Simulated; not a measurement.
# Ag2Sb2S4Br2, a composed functional: a self-consistent calculation at fixed positions

Program: an electronic-structure code (development build), plane waves with its own PAW datasets. The cell is a known structure type with other elements put in, then strained and with its atoms displaced. It was generated, and needn't be a real material.

## Input

Lengths are in Å, energies in eV and positions fractional. Keys for the starting density, mixing and convergence are left out.

```yaml
crystal:
  lattice:
    - [-0.003668, 3.893857, -0.003789]
    - [6.389269, -1.952962, -0.021423]
    - [0.203956, 0.009271, -9.672939]
  atoms:
    - { symbol: Ag, position: [0.968179, 0.973283, 0.516823] }
    - { symbol: Sb, position: [0.27708, 0.608071, 0.809269] }
    - { symbol: Sb, position: [0.725226, 0.445683, 0.179018] }
    - { symbol: S, position: [0.896542, 0.824108, 0.757875] }
    - { symbol: S, position: [0.096078, 0.18842, 0.252059] }
    - { symbol: Br, position: [0.345906, 0.770308, 0.44917] }
    - { symbol: Br, position: [0.68464, 0.307091, 0.558167] }
    - { symbol: S, position: [0.411597, 0.789253, 0.043902] }
    - { symbol: S, position: [0.651947, 0.251201, 0.936674] }
    - { symbol: Ag, position: [0.938717, 0.991964, 0.982987] }
kpoints:
  mp_grid: { grid: [5, 3, 2], shift: [0.5, 0.0, 0.5] }
magnetization:
  spin_polarized: false
scf:
  occupations: { method: gaussian, width: 0.2293 }
  lower_state_search: "off"
hamiltonian:
  pseudopotentials: { kind: paw }
  xc: { exchange: r2scan, correlation: pbe }
basis:
  ecutwfc: 500
```

## Result

- Free energy: -37413.3546 eV per cell, -3741.3355 eV per atom (its zero depends on the PAW datasets)
- Energy extrapolated to zero smearing: -37413.2545 eV per cell
- Valence electrons: 106
- k-points at the start of the run: 15
- Spin: not polarised

Electrons near each atom are the smooth valence density's integral over a sphere (radii in Å: Ag 1.40, Sb 1.40, S 1.32, Br 1.40). The spheres may overlap, only waves up to 11 Å⁻¹ are summed, and the values aren't ionic charges.

| Atom | Electrons |
|---|---|
| Ag 1 | 18.11 |
| Sb 2 | 12.96 |
| Sb 3 | 12.77 |
| S 4 | 5.55 |
| S 5 | 5.20 |
| Br 6 | 6.24 |
| Br 7 | 6.05 |
| S 8 | 5.47 |
| S 9 | 5.27 |
| Ag 10 | 18.33 |

Long-wave Fourier components of the smooth valence density, as its integral over the cell times exp(-iG·r), in electrons:

| h k l | d, Å | Re | Im |
|---|---|---|---|
| 0 0 1 | 9.672 | 9.53 | 5.16 |
| 0 1 0 | 6.386 | 15.8 | 7.34 |
| 0 1 1 | 5.391 | -18.9 | 3.16 |
| 0 1 -1 | 5.269 | 7.03 | -4.90 |
| 0 0 2 | 4.836 | 21.2 | -0.15 |
| 0 1 2 | 3.902 | 30.0 | 4.72 |
| 0 1 -2 | 3.810 | 44.8 | -1.66 |
| 1 -1 0 | 3.727 | 15.4 | 3.88 |
| 1 0 0 | 3.723 | 20.9 | 9.74 |
| 1 0 1 | 3.485 | 6.40 | 6.44 |
| 1 -1 -1 | 3.484 | 8.85 | 4.21 |
| 1 -1 1 | 3.471 | -13.4 | 4.16 |
| 1 0 -1 | 3.464 | -12.3 | 1.04 |
| 0 0 3 | 3.224 | -18.1 | 7.19 |

This state isn't known to be the ground state.
